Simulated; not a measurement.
# In8O15NCd4, a composed functional: a self-consistent calculation at fixed positions

Program: an electronic-structure code (development build), plane waves with its own PAW datasets. The cell is a crystal's, with a point defect. It was generated, and needn't be a real material.

## Input

Lengths are in Å, energies in eV and positions fractional. Keys for the starting density, mixing and convergence are left out.

```yaml
crystal:
  lattice:
    - [-4.577019, 0.060502, 4.634786]
    - [4.435258, 0.140235, 4.493025]
    - [0.079733, 9.230759, 0.200737]
  atoms:
    - { symbol: In, position: [0.004275, 0.249494, 0.592694] }
    - { symbol: In, position: [0.522932, 0.778386, 0.135441] }
    - { symbol: In, position: [0.2537, 0.464976, 0.885858] }
    - { symbol: In, position: [0.771725, 0.991736, 0.389453] }
    - { symbol: In, position: [0.239467, 0.023307, 0.382804] }
    - { symbol: In, position: [0.762419, 0.520814, 0.858537] }
    - { symbol: In, position: [0.006764, 0.740822, 0.604523] }
    - { symbol: In, position: [0.489599, 0.276659, 0.115287] }
    - { symbol: O, position: [0.011116, 0.753372, 0.844335] }
    - { symbol: O, position: [0.545362, 0.259781, 0.371072] }
    - { symbol: O, position: [0.222259, 0.973455, 0.606645] }
    - { symbol: O, position: [0.701931, 0.494354, 0.14705] }
    - { symbol: O, position: [0.22489, 0.515979, 0.621084] }
    - { symbol: O, position: [0.696124, 0.005628, 0.120083] }
    - { symbol: O, position: [0.96484, 0.222679, 0.407866] }
    - { symbol: O, position: [0.441619, 0.743272, 0.866666] }
    - { symbol: O, position: [0.316799, 0.055972, 0.117549] }
    - { symbol: O, position: [0.714701, 0.495546, 0.634563] }
    - { symbol: O, position: [0.968752, 0.737473, 0.384742] }
    - { symbol: O, position: [0.481004, 0.269406, 0.888162] }
    - { symbol: O, position: [0.984237, 0.291549, 0.852321] }
    - { symbol: "N", position: [0.513345, 0.772523, 0.344728] }
    - { symbol: O, position: [0.301132, 0.519446, 0.122942] }
    - { symbol: O, position: [0.737417, 0.004397, 0.610685] }
    - { symbol: Cd, position: [0.001662, 0.02449, 0.988667] }
    - { symbol: Cd, position: [0.553607, 0.461969, 0.494406] }
    - { symbol: Cd, position: [0.024924, 0.490699, 0.228309] }
    - { symbol: Cd, position: [0.440133, 0.021338, 0.738144] }
kpoints:
  mp_grid: { grid: [3, 3, 2], shift: [0.0, 0.0, 0.0] }
magnetization:
  spin_polarized: false
scf:
  occupations: { method: fermi_dirac }
  lower_state_search: "off"
hamiltonian:
  pseudopotentials: { kind: paw }
  xc:
    exchange: { pbe: { weight: 1.0, kappa: 0.78, mu: 0.2503 } }
    correlation: pbe
total_charge: -1
basis:
  ecutwfc: 420
```

## Result

- Free energy: -86991.1261 eV per cell, -3106.8259 eV per atom (its zero depends on the PAW datasets)
- Energy extrapolated to zero smearing: -86991.0989 eV per cell
- Valence electrons: 280
- k-points at the start of the run: 10
- Spin: not polarised

Electrons near each atom are the smooth valence density's integral over a sphere (radii in Å: In 1.40, O 0.95, N 1.02, Cd 1.40). The spheres may overlap, only waves up to 11 Å⁻¹ are summed, and the values aren't ionic charges.

| Atom | Electrons |
|---|---|
| In 1 | 12.15 |
| In 2 | 12.32 |
| In 3 | 11.85 |
| In 4 | 12.04 |
| In 5 | 11.53 |
| In 6 | 11.57 |
| In 7 | 11.92 |
| In 8 | 12.58 |
| O 9 | 5.62 |
| O 10 | 5.82 |
| O 11 | 5.83 |
| O 12 | 5.68 |
| O 13 | 5.65 |
| O 14 | 5.78 |
| O 15 | 5.95 |
| O 16 | 5.62 |
| O 17 | 5.78 |
| O 18 | 5.89 |
| O 19 | 5.72 |
| O 20 | 5.78 |
| O 21 | 5.74 |
| N 22 | 4.83 |
| O 23 | 5.78 |
| O 24 | 5.65 |
| Cd 25 | 18.77 |
| Cd 26 | 20.16 |
| Cd 27 | 18.83 |
| Cd 28 | 19.11 |

Long-wave Fourier components of the smooth valence density, as its integral over the cell times exp(-iG·r), in electrons:

| h k l | d, Å | Re | Im |
|---|---|---|---|
| 0 0 1 | 9.223 | -4.79 | 0.62 |
| 1 0 0 | 6.513 | -1.55 | -1.54 |
| 0 1 0 | 6.308 | -1.86 | -13.4 |
| 1 0 1 | 5.366 | 3.12 | -8.15 |
| 0 1 1 | 5.316 | -2.71 | 4.33 |
| 1 0 -1 | 5.275 | -13.4 | -14.3 |
| 0 1 -1 | 5.104 | -0.65 | -4.81 |
| 0 0 2 | 4.612 | 7.97 | -4.67 |
| 1 1 0 | 4.559 | -1.58 | -3.00 |
| 1 -1 0 | 4.504 | 3.19 | -12.6 |
| 1 1 1 | 4.160 | -1.81 | 4.69 |
| 1 -1 -1 | 4.077 | -9.61 | 13.8 |
| 1 -1 1 | 4.018 | 14.1 | 9.58 |
| 1 1 -1 | 4.017 | -13.8 | -0.17 |

This state isn't known to be the ground state.
